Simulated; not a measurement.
# Cd2Cs4Tl4Ag, r2SCAN: a self-consistent calculation at fixed positions

Program: an electronic-structure code (development build), plane waves with its own PAW datasets. The cell is a crystal's, with a point defect. It was generated, and needn't be a real material.

## Input

Lengths are in Å, energies in eV and positions fractional. Keys for the starting density, mixing and convergence are left out.

```yaml
crystal:
  lattice:
    - [8.331534, -0.006877, 0.023488]
    - [-0.00868, 10.486129, -0.005366]
    - [0.013519, -0.002447, 4.805279]
  atoms:
    - { symbol: Cd, position: [0.503896, 0.502698, 0.993373] }
    - { symbol: Cd, position: [0.99844, 0.001221, 0.008042] }
    - { symbol: Cs, position: [0.387451, 0.831093, 0.505983] }
    - { symbol: Cs, position: [0.604843, 0.170536, 0.495614] }
    - { symbol: Cs, position: [0.895951, 0.664549, 0.511736] }
    - { symbol: Cs, position: [0.108681, 0.329626, 0.498198] }
    - { symbol: Tl, position: [0.225752, 0.596805, 0.999013] }
    - { symbol: Tl, position: [0.768493, 0.407654, 0.003831] }
    - { symbol: Tl, position: [0.733986, 0.9083, 0.995065] }
    - { symbol: Tl, position: [0.262861, 0.092813, 0.999229] }
    - { symbol: Ag, position: [0.964655, 0.984211, 0.475186] }
kpoints:
  mp_grid: { grid: [2, 2, 4], shift: [0.0, 0.5, 0.0] }
magnetization:
  spin_polarized: false
scf:
  occupations: { method: fermi_dirac }
  lower_state_search: "off"
hamiltonian:
  pseudopotentials: { kind: paw }
  xc: r2scan
basis:
  ecutwfc: 500
```

## Result

- Free energy: -92713.8851 eV per cell, -8428.5350 eV per atom (its zero depends on the PAW datasets)
- Energy extrapolated to zero smearing: -92713.7172 eV per cell
- Valence electrons: 147
- k-points at the start of the run: 8
- Spin: not polarised

Electrons near each atom are the smooth valence density's integral over a sphere (radii in Å: Cd 1.40, Cs 1.40, Tl 1.40, Ag 1.40). The spheres may overlap, only waves up to 11 Å⁻¹ are summed, and the values aren't ionic charges.

| Atom | Electrons |
|---|---|
| Cd 1 | 18.96 |
| Cd 2 | 19.40 |
| Cs 3 | 6.70 |
| Cs 4 | 6.70 |
| Cs 5 | 6.71 |
| Cs 6 | 6.70 |
| Tl 7 | 11.37 |
| Tl 8 | 11.41 |
| Tl 9 | 11.43 |
| Tl 10 | 11.42 |
| Ag 11 | 18.31 |

Long-wave Fourier components of the smooth valence density, as its integral over the cell times exp(-iG·r), in electrons:

| h k l | d, Å | Re | Im |
|---|---|---|---|
| 0 1 0 | 10.486 | 18.2 | 2.03 |
| 1 0 0 | 8.331 | 18.7 | 4.19 |
| 1 -1 0 | 6.528 | 38.5 | 1.54 |
| 1 1 0 | 6.518 | 38.6 | 4.69 |
| 0 2 0 | 5.243 | 54.4 | 1.98 |
| 0 0 1 | 4.805 | 35.4 | -2.06 |
| 1 -2 0 | 4.441 | 39.8 | 2.23 |
| 1 2 0 | 4.434 | -9.18 | 7.49 |
| 0 1 -1 | 4.370 | -14.2 | 2.54 |
| 0 1 1 | 4.367 | -15.7 | -4.69 |
| 1 0 1 | 4.173 | -13.5 | -6.10 |
| 2 0 0 | 4.166 | 14.6 | 5.08 |
| 1 0 -1 | 4.152 | -14.4 | 1.21 |
| 1 -1 1 | 3.879 | 20.2 | -3.80 |

This state isn't known to be the ground state.
